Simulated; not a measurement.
# Te8P2Ag6, r2SCAN: a self-consistent calculation at fixed positions

Program: an electronic-structure code (development build), plane waves with its own PAW datasets. The cell is a known structure type with other elements put in, at an estimated volume. It was generated, and needn't be a real material.

## Input

Lengths are in Å, energies in eV and positions fractional. Keys for the starting density, mixing and convergence are left out.

```yaml
crystal:
  lattice:
    - [8.122651, 0.0, 0.0]
    - [0.0, 7.035617, 0.0]
    - [0.0, 0.0, 6.738769]
  atoms:
    - { symbol: Te, position: [0.5, 0.35974, 0.13075] }
    - { symbol: Te, position: [0.0, 0.64026, 0.63075] }
    - { symbol: Te, position: [0.2565, 0.13423, 0.63259] }
    - { symbol: Te, position: [0.2435, 0.86577, 0.13259] }
    - { symbol: Te, position: [0.7435, 0.13423, 0.63259] }
    - { symbol: Te, position: [0.7565, 0.86577, 0.13259] }
    - { symbol: P, position: [0.5, 0.67035, 0.9906] }
    - { symbol: P, position: [0.0, 0.32965, 0.4906] }
    - { symbol: Ag, position: [0.5, 0.35189, 0.49937] }
    - { symbol: Ag, position: [0.0, 0.64811, 0.99937] }
    - { symbol: Te, position: [0.5, 0.68123, 0.65521] }
    - { symbol: Te, position: [0.0, 0.31877, 0.15521] }
    - { symbol: Ag, position: [0.2536, 0.17207, 0.9864] }
    - { symbol: Ag, position: [0.2464, 0.82793, 0.4864] }
    - { symbol: Ag, position: [0.7464, 0.17207, 0.9864] }
    - { symbol: Ag, position: [0.7536, 0.82793, 0.4864] }
kpoints:
  mp_grid: { grid: [3, 3, 3], shift: [0.0, 0.0, 0.5] }
magnetization:
  spin_polarized: false
scf:
  occupations: { method: fermi_dirac }
  lower_state_search: "off"
hamiltonian:
  pseudopotentials: { kind: paw }
  xc: r2scan
basis:
  ecutwfc: 500
```

## Result

- Free energy: -103092.7470 eV per cell, -6443.2967 eV per atom (its zero depends on the PAW datasets)
- Energy extrapolated to zero smearing: -103092.7059 eV per cell
- Valence electrons: 252
- k-points at the start of the run: 8
- Spin: not polarised

Electrons near each atom are the smooth valence density's integral over a sphere (radii in Å: Te 1.40, P 1.39, Ag 1.40). The spheres may overlap, only waves up to 11 Å⁻¹ are summed, and the values aren't ionic charges.

| Atom | Electrons |
|---|---|
| Te 1 | 14.40 |
| Te 2 | 14.40 |
| Te 3 | 14.42 |
| Te 4 | 14.42 |
| Te 5 | 14.42 |
| Te 6 | 14.42 |
| P 7 | 4.76 |
| P 8 | 4.76 |
| Ag 9 | 18.38 |
| Ag 10 | 18.38 |
| Te 11 | 14.47 |
| Te 12 | 14.47 |
| Ag 13 | 18.64 |
| Ag 14 | 18.64 |
| Ag 15 | 18.64 |
| Ag 16 | 18.64 |

Long-wave Fourier components of the smooth valence density, as its integral over the cell times exp(-iG·r), in electrons:

| h k l | d, Å | Re | Im |
|---|---|---|---|
| 0 1 0 | 7.036 | 15.9 | 0.00 |
| 1 1 0 | 5.318 | 0.00 | 19.6 |
| 1 -1 0 | 5.318 | 0.00 | -19.6 |
| 1 0 1 | 5.186 | 22.6 | -4.41 |
| 1 0 -1 | 5.186 | 22.6 | 4.41 |
| 0 1 1 | 4.867 | -0.91 | -25.6 |
| 0 1 -1 | 4.867 | 0.91 | -25.6 |
| 1 1 1 | 4.175 | -10.5 | -3.64 |
| 1 1 -1 | 4.175 | -10.5 | 3.64 |
| 1 -1 1 | 4.175 | -10.5 | -3.64 |
| 1 -1 -1 | 4.175 | -10.5 | 3.64 |
| 2 0 0 | 4.061 | -24.5 | 0.00 |
| 0 2 0 | 3.518 | -64.3 | 0.00 |
| 2 1 0 | 3.517 | -95.7 | 0.00 |

This state isn't known to be the ground state.
